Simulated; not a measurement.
# Si2Ir2Mo, r2SCAN: a self-consistent calculation at fixed positions

Program: an electronic-structure code (development build), plane waves with its own PAW datasets. The cell is a known structure type with other elements put in, then strained and with its atoms displaced. It was generated, and needn't be a real material.

## Input

Lengths are in Å, energies in eV and positions fractional. Keys for the starting density, mixing and convergence are left out.

```yaml
crystal:
  lattice:
    - [0.041692, 3.875122, -0.008529]
    - [3.879603, 0.041692, -0.036932]
    - [2.006369, 1.968966, -4.746647]
  atoms:
    - { symbol: Si, position: [0.386137, 0.358282, 0.236729] }
    - { symbol: Si, position: [0.617997, 0.597073, 0.749266] }
    - { symbol: Ir, position: [0.760668, 0.244337, 0.496208] }
    - { symbol: Ir, position: [0.253848, 0.799481, 0.49724] }
    - { symbol: Mo, position: [0.026111, 0.977337, 0.987654] }
kpoints:
  mp_grid: { grid: [5, 5, 4], shift: [0.5, 0.5, 0.5] }
magnetization:
  spin_polarized: false
scf:
  occupations: { method: fermi_dirac }
  lower_state_search: "off"
hamiltonian:
  pseudopotentials: { kind: paw }
  xc: r2scan
basis:
  ecutwfc: 500
```

## Result

- Free energy: -30142.8428 eV per cell, -6028.5686 eV per atom (its zero depends on the PAW datasets)
- Energy extrapolated to zero smearing: -30142.7770 eV per cell
- Valence electrons: 56
- k-points at the start of the run: 50
- Spin: not polarised

Electrons near each atom are the smooth valence density's integral over a sphere (radii in Å: Si 1.40, Ir 1.40, Mo 1.40). The spheres may overlap, only waves up to 11 Å⁻¹ are summed, and the values aren't ionic charges.

| Atom | Electrons |
|---|---|
| Si 1 | 4.87 |
| Si 2 | 4.65 |
| Ir 3 | 16.72 |
| Ir 4 | 16.80 |
| Mo 5 | 12.35 |

Long-wave Fourier components of the smooth valence density, as its integral over the cell times exp(-iG·r), in electrons:

| h k l | d, Å | Re | Im |
|---|---|---|---|
| 0 0 1 | 4.723 | -16.2 | 0.28 |
| 0 1 1 | 3.612 | 2.41 | 2.05 |
| 1 0 1 | 3.590 | 6.28 | -0.86 |
| 1 0 0 | 3.579 | 6.92 | -1.49 |
| 0 1 0 | 3.564 | 10.5 | 0.40 |
| 1 1 1 | 2.771 | -9.29 | 3.73 |
| 1 -1 0 | 2.712 | -9.49 | -4.02 |
| 0 1 2 | 2.468 | 9.34 | 1.71 |
| 1 0 2 | 2.449 | 6.96 | -0.02 |
| 1 0 -1 | 2.439 | 6.06 | -1.44 |
| 0 1 -1 | 2.422 | 3.92 | 0.89 |
| 1 1 2 | 2.408 | 20.8 | -1.44 |
| 1 1 0 | 2.373 | 20.4 | -2.89 |
| 1 -1 -1 | 2.363 | 20.0 | -1.06 |

This state isn't known to be the ground state.
